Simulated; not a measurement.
# Br2Ba2H2, PBE: a self-consistent calculation at fixed positions

Program: an electronic-structure code (development build), plane waves with its own PAW datasets. The cell is a known structure type with other elements put in, at an estimated volume. It was generated, and needn't be a real material.

## Input

Lengths are in Å, energies in eV and positions fractional. Keys for the starting density, mixing and convergence are left out.

```yaml
crystal:
  lattice:
    - [4.447382, 0.0, 0.0]
    - [0.0, 4.447382, 0.0]
    - [0.0, 0.0, 7.310455]
  atoms:
    - { symbol: Br, position: [0.25, 0.25, 0.6578] }
    - { symbol: Br, position: [0.75, 0.75, 0.3422] }
    - { symbol: Ba, position: [0.25, 0.25, 0.1767] }
    - { symbol: Ba, position: [0.75, 0.75, 0.8233] }
    - { symbol: H, position: [0.75, 0.25, 0.0] }
    - { symbol: H, position: [0.25, 0.75, 0.0] }
kpoints:
  mp_grid: { grid: [4, 4, 3], shift: [0.5, 0.5, 0.0] }
magnetization:
  spin_polarized: false
scf:
  occupations: { method: fermi_dirac, width: 0.0652 }
  lower_state_search: "off"
hamiltonian:
  pseudopotentials: { kind: paw }
  xc: pbe
total_charge: 1
basis:
  ecutwfc: 420
```

## Result

- Free energy: -17510.8696 eV per cell, -2918.4783 eV per atom (its zero depends on the PAW datasets)
- Energy extrapolated to zero smearing: -17510.8427 eV per cell
- Valence electrons: 35
- k-points at the start of the run: 6
- Spin: not polarised

Electrons near each atom are the smooth valence density's integral over a sphere (radii in Å: Br 1.40, Ba 1.40, H 0.66). The spheres may overlap, only waves up to 11 Å⁻¹ are summed, and the values aren't ionic charges.

| Atom | Electrons |
|---|---|
| Br 1 | 5.97 |
| Br 2 | 5.97 |
| Ba 3 | 7.31 |
| Ba 4 | 7.31 |
| H 5 | 0.61 |
| H 6 | 0.61 |

Long-wave Fourier components of the smooth valence density, as its integral over the cell times exp(-iG·r), in electrons:

| h k l | d, Å | Re | Im |
|---|---|---|---|
| 0 0 1 | 7.311 | 2.42 | 0.00 |
| 0 1 1 | 3.800 | -1.94 | 0.00 |
| 0 1 -1 | 3.800 | 1.94 | 0.00 |
| 1 0 1 | 3.800 | -1.94 | 0.00 |
| 1 0 -1 | 3.800 | 1.94 | 0.00 |
| 0 0 2 | 3.655 | -7.09 | 0.00 |
| 1 1 0 | 3.145 | -12.0 | 0.00 |
| 1 -1 0 | 3.145 | 12.0 | 0.00 |
| 1 1 1 | 2.889 | 1.48 | 0.00 |
| 1 1 -1 | 2.889 | 1.48 | 0.00 |
| 1 -1 1 | 2.889 | -1.48 | 0.00 |
| 1 -1 -1 | 2.889 | -1.48 | 0.00 |
| 0 1 2 | 2.824 | -9.49 | 0.00 |
| 0 1 -2 | 2.824 | 9.49 | 0.00 |

This state isn't known to be the ground state.
